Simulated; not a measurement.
# Ir3V, a composed functional: a self-consistent calculation at fixed positions

Program: an electronic-structure code (development build), plane waves with its own PAW datasets. The cell is a known structure type with other elements put in, at an estimated volume. It was generated, and needn't be a real material.

## Input

Lengths are in Å, energies in eV and positions fractional. Keys for the starting density, mixing and convergence are left out.

```yaml
crystal:
  lattice:
    - [0.0, 3.793631, 0.0]
    - [3.793631, 0.0, 0.0]
    - [1.896816, 1.896816, -3.822722]
  atoms:
    - { symbol: Ir, position: [0.5, 0.5, 0.0], spin: 1.0 }
    - { symbol: Ir, position: [0.75, 0.25, 0.5], spin: 1.0 }
    - { symbol: Ir, position: [0.25, 0.75, 0.5], spin: 1.0 }
    - { symbol: V, position: [0.0, 0.0, 0.0], spin: 2.0 }
kpoints:
  mp_grid: { grid: [5, 5, 5], shift: [0, 0, 0] }
magnetization:
  spin_polarized: true
scf:
  occupations: { method: fermi_dirac }
hamiltonian:
  pseudopotentials: { kind: paw }
  xc: { preset: r2scan0, exx: 0.315 }
basis:
  ecutwfc: 500
```

## Result

- Free energy: -38747.6575 eV per cell, -9686.9144 eV per atom (its zero depends on the PAW datasets)
- Energy extrapolated to zero smearing: -38747.6529 eV per cell
- Valence electrons: 64
- k-points at the start of the run: 18
- Spin: collinear
- Total spin moment of the cell: about 1.1 μB

Electrons near each atom are the smooth valence density's integral over a sphere (radii in Å: Ir 1.40, V 1.40). The spheres may overlap, only waves up to 11 Å⁻¹ are summed, and the values aren't ionic charges. The spin moments are the program's own, from other spheres that don't overlap.

| Atom | Electrons | Spin moment, μB |
|---|---|---|
| Ir 1 | 16.28 | 0.29 |
| Ir 2 | 16.31 | -0.32 |
| Ir 3 | 16.31 | -0.32 |
| V 4 | 12.46 | 1.31 |

Long-wave Fourier components of the smooth valence density, as its integral over the cell times exp(-iG·r), in electrons:

| h k l | d, Å | Re | Im |
|---|---|---|---|
| 0 0 1 | 3.823 | -2.45 | 0.00 |
| 0 1 0 | 3.398 | -2.08 | 0.00 |
| 0 1 1 | 3.398 | -2.08 | 0.00 |
| 1 0 0 | 3.398 | -2.08 | 0.00 |
| 1 0 1 | 3.398 | -2.08 | 0.00 |
| 1 1 1 | 2.683 | -1.25 | 0.00 |
| 1 -1 0 | 2.683 | -1.25 | 0.00 |
| 1 1 0 | 2.196 | 26.1 | 0.00 |
| 1 1 2 | 2.196 | 26.1 | 0.00 |
| 1 -1 1 | 2.196 | 26.1 | 0.00 |
| 1 -1 -1 | 2.196 | 26.1 | 0.00 |
| 0 1 2 | 2.115 | -0.27 | 0.00 |
| 0 1 -1 | 2.115 | -0.27 | 0.00 |
| 1 0 -1 | 2.115 | -0.27 | 0.00 |

This state isn't known to be the ground state.
